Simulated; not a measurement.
# SNd, PBE: a self-consistent calculation at fixed positions

Program: an electronic-structure code (development build), plane waves with its own PAW datasets. The cell is a known structure type with other elements put in, then strained and with its atoms displaced. It was generated, and needn't be a real material.

## Input

Lengths are in Å, energies in eV and positions fractional. Keys for the starting density, mixing and convergence are left out.

```yaml
crystal:
  lattice:
    - [0.136175, 3.01334, 2.946067]
    - [3.15514, 0.051841, 3.030402]
    - [3.193596, 3.13613, 0.013385]
  atoms:
    - { symbol: S, position: [0.013884, 0.004334, 0.042682] }
    - { symbol: Nd, position: [0.307142, 0.245346, 0.298869] }
kpoints:
  mp_grid: { grid: [5, 5, 5], shift: [0.0, 0.0, 0.0] }
magnetization:
  spin_polarized: false
scf:
  occupations: { method: fermi_dirac }
  lower_state_search: "off"
hamiltonian:
  pseudopotentials: { kind: paw }
  xc: pbe
basis:
  ecutwfc: 420
```

## Result

- Free energy: -8234.2416 eV per cell, -4117.1208 eV per atom (its zero depends on the PAW datasets)
- Energy extrapolated to zero smearing: -8233.9262 eV per cell
- Valence electrons: 20
- k-points at the start of the run: 63
- Spin: not polarised

Electrons near each atom are the smooth valence density's integral over a sphere (radii in Å: S 1.32, Nd 1.40). The spheres may overlap, only waves up to 11 Å⁻¹ are summed, and the values aren't ionic charges.

| Atom | Electrons |
|---|---|
| S 1 | 5.61 |
| Nd 2 | 11.72 |

Long-wave Fourier components of the smooth valence density, as its integral over the cell times exp(-iG·r), in electrons:

| h k l | d, Å | Re | Im |
|---|---|---|---|
| 1 1 1 | 3.588 | 8.00 | 5.17 |
| 0 0 1 | 3.569 | 0.92 | -8.50 |
| 0 1 0 | 3.514 | 3.60 | -7.94 |
| 1 0 0 | 3.384 | 0.54 | -7.27 |
| 0 1 1 | 3.101 | -3.85 | 1.04 |
| 1 0 1 | 3.045 | -2.66 | 3.19 |
| 1 1 0 | 2.980 | -3.52 | 1.83 |
| 1 1 2 | 2.238 | 3.50 | -4.19 |
| 1 2 1 | 2.185 | 4.39 | -2.76 |
| 0 1 -1 | 2.156 | 4.75 | 1.55 |
| 1 0 -1 | 2.114 | 4.65 | 0.03 |
| 1 -1 0 | 2.113 | 4.40 | -1.41 |
| 2 1 1 | 2.103 | 2.91 | -3.49 |
| 1 2 2 | 1.904 | -1.73 | -2.07 |

This state isn't known to be the ground state.
